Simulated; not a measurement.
# Co2Cl2Sr4, PBE: a self-consistent calculation at fixed positions

Program: an electronic-structure code (development build), plane waves with its own PAW datasets. The cell is a known structure type with other elements put in, at an estimated volume. It was generated, and needn't be a real material.

## Input

Lengths are in Å, energies in eV and positions fractional. Keys for the starting density, mixing and convergence are left out.

```yaml
crystal:
  lattice:
    - [3.97193895, 6.87958694, 0.0]
    - [-1.98596948, 3.43979347, 0.0]
    - [0.0, -2.29319565, 7.11519117]
  atoms:
    - { symbol: Co, position: [0.25, 0.5, 0.5] }
    - { symbol: Co, position: [0.75, 0.5, 0.5] }
    - { symbol: Cl, position: [0.0, 0.0, 0.0] }
    - { symbol: Cl, position: [0.5, 0.0, 0.0] }
    - { symbol: Sr, position: [0.1154, 0.2308, 0.6924] }
    - { symbol: Sr, position: [0.6154, 0.2308, 0.6924] }
    - { symbol: Sr, position: [0.3846, 0.7692, 0.3076] }
    - { symbol: Sr, position: [0.8846, 0.7692, 0.3076] }
kpoints:
  mp_grid: { grid: [3, 5, 3], shift: [0.5, 0.0, 0.5] }
magnetization:
  spin_polarized: false
scf:
  occupations: { method: fermi_dirac }
hamiltonian:
  pseudopotentials: { kind: paw }
  xc: pbe
basis:
  ecutwfc: 420
```

## Result

- Free energy: -26590.4714 eV per cell, -3323.8089 eV per atom (its zero depends on the PAW datasets)
- Energy extrapolated to zero smearing: -26590.3636 eV per cell
- Valence electrons: 88
- k-points at the start of the run: 23
- Spin: not polarised

Electrons near each atom are the smooth valence density's integral over a sphere (radii in Å: Co 1.39, Cl 1.28, Sr 1.40). The spheres may overlap, only waves up to 11 Å⁻¹ are summed, and the values aren't ionic charges.

| Atom | Electrons |
|---|---|
| Co 1 | 16.79 |
| Co 2 | 16.79 |
| Cl 3 | 6.23 |
| Cl 4 | 6.23 |
| Sr 5 | 8.27 |
| Sr 6 | 8.27 |
| Sr 7 | 8.27 |
| Sr 8 | 8.27 |

Long-wave Fourier components of the smooth valence density, as its integral over the cell times exp(-iG·r), in electrons:

| h k l | d, Å | Re | Im |
|---|---|---|---|
| 0 0 1 | 7.115 | -31.9 | 0.00 |
| 0 0 2 | 3.558 | 19.6 | 0.00 |
| 2 0 0 | 3.396 | -16.2 | 0.00 |
| 2 1 -1 | 3.396 | -16.2 | 0.00 |
| 0 1 0 | 3.396 | -16.2 | 0.00 |
| 2 0 -1 | 3.274 | 14.6 | 0.00 |
| 2 1 0 | 3.274 | 14.6 | 0.00 |
| 0 1 -1 | 3.274 | 14.6 | 0.00 |
| 2 0 1 | 2.891 | 47.4 | 0.00 |
| 2 1 -2 | 2.891 | 47.4 | 0.00 |
| 0 1 1 | 2.891 | 47.4 | 0.00 |
| 2 0 -2 | 2.679 | -8.93 | 0.00 |
| 0 1 -2 | 2.679 | -8.94 | 0.00 |
| 2 1 1 | 2.679 | -8.94 | 0.00 |

This state isn't known to be the ground state.
